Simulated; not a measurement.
# Pb2O6K4, r2SCAN: a self-consistent calculation at fixed positions

Program: an electronic-structure code (development build), plane waves with its own PAW datasets. The cell is a known structure type with other elements put in, at an estimated volume. It was generated, and needn't be a real material.

## Input

Lengths are in Å, energies in eV and positions fractional. Keys for the starting density, mixing and convergence are left out.

```yaml
crystal:
  lattice:
    - [5.224873, 3.61277, 0.0]
    - [5.224873, -3.61277, 0.0]
    - [0.0, 0.0, -5.795666]
  atoms:
    - { symbol: Pb, position: [0.0924, 0.9076, 0.75] }
    - { symbol: Pb, position: [0.9076, 0.0924, 0.25] }
    - { symbol: O, position: [0.123, 0.123, 0.0] }
    - { symbol: O, position: [0.877, 0.877, 0.5] }
    - { symbol: O, position: [0.877, 0.877, 0.0] }
    - { symbol: O, position: [0.123, 0.123, 0.5] }
    - { symbol: O, position: [0.39, 0.61, 0.81] }
    - { symbol: O, position: [0.61, 0.39, 0.31] }
    - { symbol: K, position: [0.4818, 0.1938, 0.75] }
    - { symbol: K, position: [0.5182, 0.8062, 0.25] }
    - { symbol: K, position: [0.8062, 0.5182, 0.75] }
    - { symbol: K, position: [0.1938, 0.4818, 0.25] }
kpoints:
  mp_grid: { grid: [3, 3, 3], shift: [0.0, 0.0, 0.5] }
magnetization:
  spin_polarized: false
scf:
  occupations: { method: fermi_dirac, width: 0.0253 }
  lower_state_search: "off"
hamiltonian:
  pseudopotentials: { kind: paw }
  xc: r2scan
basis:
  ecutwfc: 500
```

## Result

- Free energy: -33422.3583 eV per cell, -2785.1965 eV per atom (its zero depends on the PAW datasets)
- Energy extrapolated to zero smearing: -33422.3583 eV per cell
- Valence electrons: 100
- k-points at the start of the run: 8
- Spin: not polarised

Electrons near each atom are the smooth valence density's integral over a sphere (radii in Å: Pb 1.40, O 0.95, K 1.40). The spheres may overlap, only waves up to 11 Å⁻¹ are summed, and the values aren't ionic charges.

| Atom | Electrons |
|---|---|
| Pb 1 | 12.50 |
| Pb 2 | 12.50 |
| O 3 | 5.74 |
| O 4 | 5.74 |
| O 5 | 5.74 |
| O 6 | 5.74 |
| O 7 | 5.55 |
| O 8 | 5.55 |
| K 9 | 7.86 |
| K 10 | 7.86 |
| K 11 | 7.86 |
| K 12 | 7.86 |

Long-wave Fourier components of the smooth valence density, as the integral over the cell of the density times exp(-iG·r), in electrons:

| h k l | d, Å | Re | Im |
|---|---|---|---|
| 0 1 0 | 5.943 | 16.9 | 0.00 |
| 1 0 0 | 5.943 | 16.9 | 0.00 |
| 1 1 0 | 5.225 | 20.9 | 0.00 |
| 0 1 1 | 4.149 | -6.47 | 2.59 |
| 0 1 -1 | 4.149 | 6.47 | 2.59 |
| 1 0 1 | 4.149 | 6.47 | -2.59 |
| 1 0 -1 | 4.149 | -6.47 | -2.59 |
| 1 -1 0 | 3.613 | 23.7 | 0.00 |
| 1 2 0 | 3.138 | 5.71 | 0.00 |
| 2 1 0 | 3.138 | 5.71 | 0.00 |
| 1 -1 1 | 3.066 | 25.3 | 3.45 |
| 1 -1 -1 | 3.066 | -25.3 | 3.45 |
| 0 2 0 | 2.972 | 10.2 | 0.00 |
| 2 0 0 | 2.972 | 10.2 | 0.00 |

This state isn't known to be the ground state.
